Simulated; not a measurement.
# H4I6S2K2, LDA: a self-consistent calculation at fixed positions

Program: an electronic-structure code (development build), plane waves with its own PAW datasets. The cell is a slab in vacuum. It was generated, and needn't be a real material.

## Input

Lengths are in Å, energies in eV and positions fractional. Keys for the starting density, mixing and convergence are left out.

```yaml
crystal:
  lattice:
    - [4.789159, 0.0, 0.0]
    - [0.321741, 10.724641, 0.0]
    - [0.0, 0.0, 24.66509029]
  atoms:
    - { symbol: H, position: [0.496679, 0.783256, 0.65839451] }
    - { symbol: H, position: [0.93625, 0.205209, 0.47190492] }
    - { symbol: H, position: [0.480345, 0.641449, 0.64151692] }
    - { symbol: H, position: [0.941498, 0.342433, 0.45667767] }
    - { symbol: I, position: [0.407663, 0.026153, 0.51965588] }
    - { symbol: I, position: [0.888057, 0.965188, 0.33483043] }
    - { symbol: S, position: [0.476771, 0.729985, 0.62488043] }
    - { symbol: S, position: [0.930601, 0.262213, 0.44492237] }
    - { symbol: I, position: [0.036408, 0.443771, 0.66516957] }
    - { symbol: I, position: [0.477452, 0.537307, 0.4918226] }
    - { symbol: K, position: [0.974804, 0.75724, 0.56440329] }
    - { symbol: K, position: [0.413278, 0.237604, 0.38321052] }
    - { symbol: I, position: [0.249746, 0.239063, 0.598609] }
    - { symbol: I, position: [0.698672, 0.744382, 0.41187344] }
kpoints:
  mp_grid: { grid: [4, 2, 1], shift: [0.0, 0.5, 0.0] }
magnetization:
  spin_polarized: false
scf:
  occupations: { method: fermi_dirac }
hamiltonian:
  pseudopotentials: { kind: paw }
  xc: lda
basis:
  ecutwfc: 420
efield:
  axis: 3
  dipole_correction: true
```

## Result

- Free energy: -48916.0064 eV per cell, -3494.0005 eV per atom (its zero depends on the PAW datasets)
- Energy extrapolated to zero smearing: -48915.9951 eV per cell
- Valence electrons: 136
- k-points at the start of the run: 4
- Spin: not polarised

Electrons near each atom are the smooth valence density's integral over a sphere (radii in Å: H 0.66, I 1.40, S 1.32, K 1.40). The spheres may overlap, only waves up to 11 Å⁻¹ are summed, and the values aren't ionic charges.

| Atom | Electrons |
|---|---|
| H 1 | 1.18 |
| H 2 | 1.33 |
| H 3 | 1.13 |
| H 4 | 1.33 |
| I 5 | 15.04 |
| I 6 | 15.00 |
| S 7 | 6.31 |
| S 8 | 6.48 |
| I 9 | 15.03 |
| I 10 | 15.01 |
| K 11 | 7.85 |
| K 12 | 7.85 |
| I 13 | 14.95 |
| I 14 | 14.91 |

Long-wave Fourier components of the smooth valence density, as its integral over the cell times exp(-iG·r), in electrons:

| h k l | d, Å | Re | Im |
|---|---|---|---|
| 0 0 1 | 24.665 | -106 | 3.05 |
| 0 0 2 | 12.332 | 41.4 | -3.93 |
| 0 1 0 | 10.725 | 0.73 | -0.95 |
| 0 1 1 | 9.835 | 9.81 | -24.1 |
| 0 1 -1 | 9.835 | -10.5 | 23.7 |
| 0 0 3 | 8.222 | 10.2 | 2.35 |
| 0 1 2 | 8.093 | -13.5 | 23.1 |
| 0 1 -2 | 8.093 | 12.5 | -17.9 |
| 0 1 3 | 6.525 | 9.51 | 3.78 |
| 0 1 -3 | 6.525 | -7.02 | -12.4 |
| 0 0 4 | 6.166 | -20.7 | -0.05 |
| 0 2 0 | 5.362 | -3.43 | 0.06 |
| 0 1 4 | 5.346 | -3.01 | -30.5 |
| 0 1 -4 | 5.346 | -0.26 | 38.2 |

This state isn't known to be the ground state.
